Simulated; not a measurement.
# O6GeTe, a composed functional: a self-consistent calculation at fixed positions

Program: an electronic-structure code (development build), plane waves with its own PAW datasets. The cell is a crystal's, with a point defect. It was generated, and needn't be a real material.

## Input

Lengths are in Å, energies in eV and positions fractional. Keys for the starting density, mixing and convergence are left out.

```yaml
crystal:
  lattice:
    - [2.375052, 4.176619, -0.010305]
    - [-2.473501, 4.233459, 0.077681]
    - [-0.093862, 0.041497, 5.247739]
  atoms:
    - { symbol: O, position: [0.389526, 0.616341, 0.312286] }
    - { symbol: O, position: [0.992276, 0.372411, 0.310382] }
    - { symbol: O, position: [0.624555, 0.013423, 0.313544] }
    - { symbol: O, position: [0.993257, 0.626917, 0.68931] }
    - { symbol: O, position: [0.63014, 0.370268, 0.695138] }
    - { symbol: O, position: [0.381895, 0.994681, 0.684773] }
    - { symbol: Ge, position: [0.676412, 0.668263, 0.50419] }
    - { symbol: Te, position: [0.328578, 0.345512, 0.506285] }
kpoints:
  mp_grid: { grid: [3, 3, 2], shift: [0, 0, 0] }
magnetization:
  spin_polarized: false
scf:
  occupations: { method: fermi_dirac, width: 0.1048 }
hamiltonian:
  pseudopotentials: { kind: paw }
  xc: { preset: r2scan0, exx: 0.149 }
total_charge: -1
basis:
  ecutwfc: 500
```

## Result

The hybrid ran on the mesh above. Its free energy and density were then corrected to a 4×4×4 mesh, by adding the change that an r2SCAN run showed between the two meshes.

- Free energy: -14690.7808 eV per cell, -1836.3476 eV per atom (its zero depends on the PAW datasets)
- Valence electrons: 67
- k-points at the start of the run: 10
- Spin: not polarised

Electrons near each atom are the smooth valence density's integral over a sphere (radii in Å: O 0.95, Ge 1.40, Te 1.40). The spheres may overlap, only waves up to 11 Å⁻¹ are summed, and the values aren't ionic charges.

| Atom | Electrons |
|---|---|
| O 1 | 5.94 |
| O 2 | 5.88 |
| O 3 | 5.85 |
| O 4 | 6.00 |
| O 5 | 5.90 |
| O 6 | 5.90 |
| Ge 7 | 15.73 |
| Te 8 | 16.61 |

Long-wave Fourier components of the smooth valence density, as its integral over the cell times exp(-iG·r), in electrons:

| h k l | d, Å | Re | Im |
|---|---|---|---|
| 0 0 1 | 5.245 | -36.8 | 0.85 |
| 0 1 0 | 4.240 | -16.2 | -0.44 |
| 1 1 0 | 4.204 | -15.2 | 0.79 |
| 1 0 0 | 4.157 | -14.8 | 0.93 |
| 0 1 1 | 3.362 | 11.1 | -0.64 |
| 1 1 1 | 3.305 | 11.4 | -1.24 |
| 1 0 -1 | 3.295 | 10.7 | -0.39 |
| 1 1 -1 | 3.256 | 11.8 | 0.46 |
| 0 1 -1 | 3.236 | 12.1 | -0.37 |
| 1 0 1 | 3.222 | 10.6 | -0.56 |
| 0 0 2 | 2.622 | -0.57 | -0.91 |
| 1 2 0 | 2.450 | 5.35 | -1.44 |
| 1 -1 0 | 2.423 | 4.96 | 0.04 |
| 2 1 0 | 2.402 | 4.73 | -1.23 |

This state isn't known to be the ground state.
